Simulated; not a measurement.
# Ru4La2, HSE06: a self-consistent calculation at fixed positions

Program: an electronic-structure code (development build), plane waves with its own PAW datasets. The cell is a known structure type with other elements put in, then strained and with its atoms displaced. It was generated, and needn't be a real material.

## Input

Lengths are in Å, energies in eV and positions fractional. Keys for the starting density, mixing and convergence are left out.

```yaml
crystal:
  lattice:
    - [0.023763, 3.828248, 3.872596]
    - [3.701646, 0.072997, 3.823362]
    - [3.822299, 3.899666, -0.047656]
  atoms:
    - { symbol: Ru, position: [0.636239, 0.63457, 0.626388] }
    - { symbol: Ru, position: [0.136117, 0.628782, 0.602987] }
    - { symbol: Ru, position: [0.640776, 0.609778, 0.110145] }
    - { symbol: Ru, position: [0.618563, 0.134358, 0.620807] }
    - { symbol: La, position: [0.000426, 0.970294, 0.024146] }
    - { symbol: La, position: [0.226044, 0.250455, 0.272551] }
kpoints:
  mp_grid: { grid: [3, 3, 2], shift: [0, 0, 0] }
magnetization:
  spin_polarized: false
scf:
  occupations: { method: fermi_dirac }
hamiltonian:
  pseudopotentials: { kind: paw }
  xc: hse06
basis:
  ecutwfc: 420
```

## Result

The hybrid ran on the mesh above. Its free energy and density were then corrected to a 4×4×4 mesh, by adding the change that a PBE run showed between the two meshes.

- Free energy: -36030.6668 eV per cell, -6005.1111 eV per atom (its zero depends on the PAW datasets)
- Valence electrons: 86
- k-points at the start of the run: 10
- Spin: not polarised

Electrons near each atom are the smooth valence density's integral over a sphere (radii in Å: Ru 1.40, La 1.40). The spheres may overlap, only waves up to 11 Å⁻¹ are summed, and the values aren't ionic charges.

| Atom | Electrons |
|---|---|
| Ru 1 | 15.30 |
| Ru 2 | 15.30 |
| Ru 3 | 15.28 |
| Ru 4 | 15.28 |
| La 5 | 8.39 |
| La 6 | 8.39 |

Long-wave Fourier components of the smooth valence density, as its integral over the cell times exp(-iG·r), in electrons:

| h k l | d, Å | Re | Im |
|---|---|---|---|
| 0 0 1 | 4.499 | -12.7 | 9.55 |
| 1 1 1 | 4.425 | -8.70 | -13.5 |
| 1 0 0 | 4.386 | -9.52 | 11.6 |
| 0 1 0 | 4.311 | -11.8 | 11.6 |
| 1 1 0 | 3.871 | -0.29 | 0.24 |
| 1 0 1 | 3.825 | -0.95 | -0.87 |
| 0 1 1 | 3.747 | -1.21 | 0.89 |
| 1 1 2 | 2.729 | 6.50 | 0.77 |
| 1 0 -1 | 2.727 | 6.63 | 4.56 |
| 2 1 1 | 2.722 | 6.60 | 3.05 |
| 0 1 -1 | 2.719 | 6.13 | 0.43 |
| 1 2 1 | 2.659 | 6.08 | 4.62 |
| 1 -1 0 | 2.627 | 5.73 | -2.27 |
| 1 1 -1 | 2.349 | 11.8 | -13.1 |

This state isn't known to be the ground state.
